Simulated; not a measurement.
# Zr4O8, PBEsol: a self-consistent calculation at fixed positions

Program: an electronic-structure code (development build), plane waves with its own PAW datasets. The cell is a slab in vacuum. It was generated, and needn't be a real material.

## Input

Lengths are in Å, energies in eV and positions fractional. Keys for the starting density, mixing and convergence are left out.

```yaml
crystal:
  lattice:
    - [5.285064, 0.0, 0.0]
    - [-0.266696, -5.25688, 0.0]
    - [0.0, 0.0, 20.94389195]
  atoms:
    - { symbol: Zr, position: [0.192529, 0.036532, 0.4060513] }
    - { symbol: Zr, position: [0.205176, 0.52811, 0.51252902] }
    - { symbol: Zr, position: [0.712691, 0.943643, 0.51031491] }
    - { symbol: Zr, position: [0.687155, 0.456337, 0.40584625] }
    - { symbol: O, position: [0.188315, 0.334124, 0.59287647] }
    - { symbol: O, position: [0.081685, 0.842973, 0.55508161] }
    - { symbol: O, position: [0.564211, 0.626277, 0.55598087] }
    - { symbol: O, position: [0.68224, 0.132081, 0.59415375] }
    - { symbol: O, position: [0.455242, 0.745384, 0.44420071] }
    - { symbol: O, position: [0.956856, 0.245876, 0.47190958] }
    - { symbol: O, position: [0.447394, 0.233895, 0.4719495] }
    - { symbol: O, position: [0.956243, 0.734265, 0.44620116] }
kpoints:
  mp_grid: { grid: [4, 4, 1], shift: [0.0, 0.0, 0.0] }
magnetization:
  spin_polarized: false
scf:
  occupations: { method: fermi_dirac }
  lower_state_search: "off"
hamiltonian:
  pseudopotentials: { kind: paw }
  xc: pbesol
efield:
  axis: 3
  dipole_correction: true
basis:
  ecutwfc: 420
```

## Result

- Free energy: -21002.0436 eV per cell, -1750.1703 eV per atom (its zero depends on the PAW datasets)
- Energy extrapolated to zero smearing: -21001.8216 eV per cell
- Valence electrons: 96
- k-points at the start of the run: 10
- Spin: not polarised

Electrons near each atom are the smooth valence density's integral over a sphere (radii in Å: Zr 1.40, O 0.95). The spheres may overlap, only waves up to 11 Å⁻¹ are summed, and the values aren't ionic charges.

| Atom | Electrons |
|---|---|
| Zr 1 | 9.97 |
| Zr 2 | 10.62 |
| Zr 3 | 10.44 |
| Zr 4 | 9.95 |
| O 5 | 5.33 |
| O 6 | 5.52 |
| O 7 | 5.53 |
| O 8 | 5.30 |
| O 9 | 5.72 |
| O 10 | 5.73 |
| O 11 | 5.70 |
| O 12 | 5.74 |

Long-wave Fourier components of the smooth valence density, as its integral over the cell times exp(-iG·r), in electrons:

| h k l | d, Å | Re | Im |
|---|---|---|---|
| 0 0 1 | 20.944 | -87.1 | -6.63 |
| 0 0 2 | 10.472 | 63.8 | 10.2 |
| 0 0 3 | 6.981 | -34.9 | -9.89 |
| 1 0 0 | 5.278 | -0.25 | -1.01 |
| 0 1 0 | 5.257 | -0.22 | -0.13 |
| 0 0 4 | 5.236 | 9.22 | 7.01 |
| 1 0 1 | 5.118 | 0.26 | 0.99 |
| 1 0 -1 | 5.118 | -0.05 | 0.91 |
| 0 1 1 | 5.099 | 1.05 | -1.05 |
| 0 1 -1 | 5.099 | -0.43 | -1.35 |
| 1 0 2 | 4.713 | -0.07 | -0.83 |
| 1 0 -2 | 4.713 | 0.59 | -0.71 |
| 0 1 2 | 4.698 | -1.45 | 4.14 |
| 0 1 -2 | 4.698 | 0.44 | 4.43 |

This state isn't known to be the ground state.
